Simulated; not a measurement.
# P4Ir4Ba2, revPBE +U: a self-consistent calculation at fixed positions

Program: an electronic-structure code (development build), plane waves with its own PAW datasets. The cell is strained, with displaced atoms. It was generated, and needn't be a real material.

## Input

Lengths are in Å, energies in eV and positions fractional. Keys for the starting density, mixing and convergence are left out.

```yaml
crystal:
  lattice:
    - [0.005532, 7.95997, 0.016178]
    - [3.977087, 0.002766, -0.002358]
    - [1.993683, 1.97849, -6.305141]
  atoms:
    - { symbol: P, position: [0.183006, 0.355321, 0.249911] }
    - { symbol: P, position: [0.655346, 0.392375, 0.295829] }
    - { symbol: P, position: [0.32828, 0.657187, 0.693946] }
    - { symbol: P, position: [0.851353, 0.690517, 0.685631] }
    - { symbol: Ir, position: [0.392199, 0.26446, 0.499535] }
    - { symbol: Ir, position: [0.905418, 0.284997, 0.454041] }
    - { symbol: Ir, position: [0.129127, 0.74084, 0.519608] }
    - { symbol: Ir, position: [0.625834, 0.72744, 0.49949] }
    - { symbol: Ba, position: [0.030514, 0.048699, 0.959727] }
    - { symbol: Ba, position: [0.473965, 0.95369, 0.005127] }
kpoints:
  mp_grid: { grid: [3, 5, 3], shift: [0.0, 0.0, 0.5] }
magnetization:
  spin_polarized: false
scf:
  occupations: { method: fermi_dirac }
  lower_state_search: "off"
hamiltonian:
  pseudopotentials: { kind: paw }
  xc: revpbe
  hubbard:
    projectors: all-electron-ortho-atomic
    sites: [{ species: Ir, l: d, u_eff: 2.18 }]
basis:
  ecutwfc: 420
```

## Result

- Free energy: -62724.2602 eV per cell, -6272.4260 eV per atom (its zero depends on the PAW datasets)
- Energy extrapolated to zero smearing: -62724.1909 eV per cell
- Valence electrons: 108
- k-points at the start of the run: 23
- Spin: not polarised

Electrons near each atom are the smooth valence density's integral over a sphere (radii in Å: P 1.39, Ir 1.40, Ba 1.40). The spheres may overlap, only waves up to 11 Å⁻¹ are summed, and the values aren't ionic charges.

| Atom | Electrons |
|---|---|
| P 1 | 4.86 |
| P 2 | 5.43 |
| P 3 | 5.41 |
| P 4 | 5.11 |
| Ir 5 | 16.50 |
| Ir 6 | 16.24 |
| Ir 7 | 16.42 |
| Ir 8 | 16.37 |
| Ba 9 | 7.44 |
| Ba 10 | 7.43 |

Eigenvalues of the Hubbard occupation matrices (for one spin):

- Ir 5 5d: 0.72 0.81 0.84 0.85 0.88
- Ir 6 5d: 0.72 0.80 0.82 0.86 0.88
- Ir 7 5d: 0.72 0.80 0.84 0.86 0.88
- Ir 8 5d: 0.72 0.82 0.83 0.85 0.88

Long-wave Fourier components of the smooth valence density, as its integral over the cell times exp(-iG·r), in electrons:

| h k l | d, Å | Re | Im |
|---|---|---|---|
| 1 0 0 | 7.600 | 0.40 | -4.89 |
| 0 0 1 | 6.308 | -48.3 | -1.27 |
| 1 0 1 | 5.770 | 3.98 | -1.27 |
| 1 0 -1 | 4.270 | -3.25 | -1.83 |
| 2 0 0 | 3.800 | 10.6 | -1.11 |
| 0 1 1 | 3.794 | 4.24 | 1.18 |
| 0 1 0 | 3.792 | -2.96 | 1.05 |
| 2 0 1 | 3.791 | 0.34 | 0.54 |
| 1 1 1 | 3.524 | -3.84 | -1.47 |
| 1 -1 0 | 3.519 | 1.19 | -0.07 |
| 1 1 0 | 3.279 | -1.19 | -4.82 |
| 1 0 2 | 3.279 | -7.71 | 1.97 |
| 1 -1 -1 | 3.279 | -3.30 | 1.25 |
| 0 0 2 | 3.154 | 39.9 | 3.11 |

This state isn't known to be the ground state.
